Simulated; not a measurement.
# Rh3Pa, r2SCAN with spin-orbit coupling: a self-consistent calculation at fixed positions

Program: an electronic-structure code (development build), plane waves with its own PAW datasets. The cell matches entry 1523566 of the Crystallography Open Database, at 0.998 times its volume per atom.

## Input

Lengths are in Å, energies in eV and positions fractional. Keys for the starting density, mixing and convergence are left out.

```yaml
crystal:
  lattice:
    - [4.034593, 0.0, 0.0]
    - [0.0, 4.034593, 0.0]
    - [0.0, 0.0, 4.034593]
  atoms:
    - { symbol: Rh, position: [0.0, 0.5, 0.5] }
    - { symbol: Rh, position: [0.5, 0.0, 0.5] }
    - { symbol: Rh, position: [0.5, 0.5, 0.0] }
    - { symbol: Pa, position: [0.0, 0.0, 0.0] }
kpoints:
  mp_grid: { grid: [5, 5, 5], shift: [0.0, 0.0, 0.0] }
magnetization:
  noncollinear: true
  spin_orbit: true
scf:
  occupations: { method: fermi_dirac }
hamiltonian:
  pseudopotentials: { kind: paw_fr }
  xc: r2scan
basis:
  ecutwfc: 500
```

## Result

- Free energy: -32856.2184 eV per cell, -8214.0546 eV per atom (its zero depends on the PAW datasets)
- Energy extrapolated to zero smearing: -32856.1608 eV per cell
- Valence electrons: 64
- k-points at the start of the run: 10
- Spin: spinor wavefunctions, with every site's spin moment under 0.01 μB

Electrons near each atom are the smooth valence density's integral over a sphere (radii in Å: Rh 1.40, Pa 1.40). The spheres may overlap, only waves up to 11 Å⁻¹ are summed, and the values aren't ionic charges.

| Atom | Electrons |
|---|---|
| Rh 1 | 16.45 |
| Rh 2 | 16.45 |
| Rh 3 | 16.45 |
| Pa 4 | 9.88 |

Long-wave Fourier components of the smooth valence density, as its integral over the cell times exp(-iG·r), in electrons:

| h k l | d, Å | Re | Im |
|---|---|---|---|
| 0 0 1 | 4.035 | -5.91 | 0.00 |
| 0 1 0 | 4.035 | -5.91 | 0.00 |
| 1 0 0 | 4.035 | -5.91 | 0.00 |
| 0 1 1 | 2.853 | -6.06 | 0.00 |
| 0 1 -1 | 2.853 | -6.06 | 0.00 |
| 1 0 1 | 2.853 | -6.06 | 0.00 |
| 1 0 -1 | 2.853 | -6.06 | 0.00 |
| 1 1 0 | 2.853 | -6.06 | 0.00 |
| 1 -1 0 | 2.853 | -6.06 | 0.00 |
| 1 1 1 | 2.329 | 27.3 | 0.00 |
| 1 1 -1 | 2.329 | 27.3 | 0.00 |
| 1 -1 1 | 2.329 | 27.3 | 0.00 |
| 1 -1 -1 | 2.329 | 27.3 | 0.00 |
| 0 0 2 | 2.017 | 21.8 | 0.00 |

This state isn't known to be the ground state.
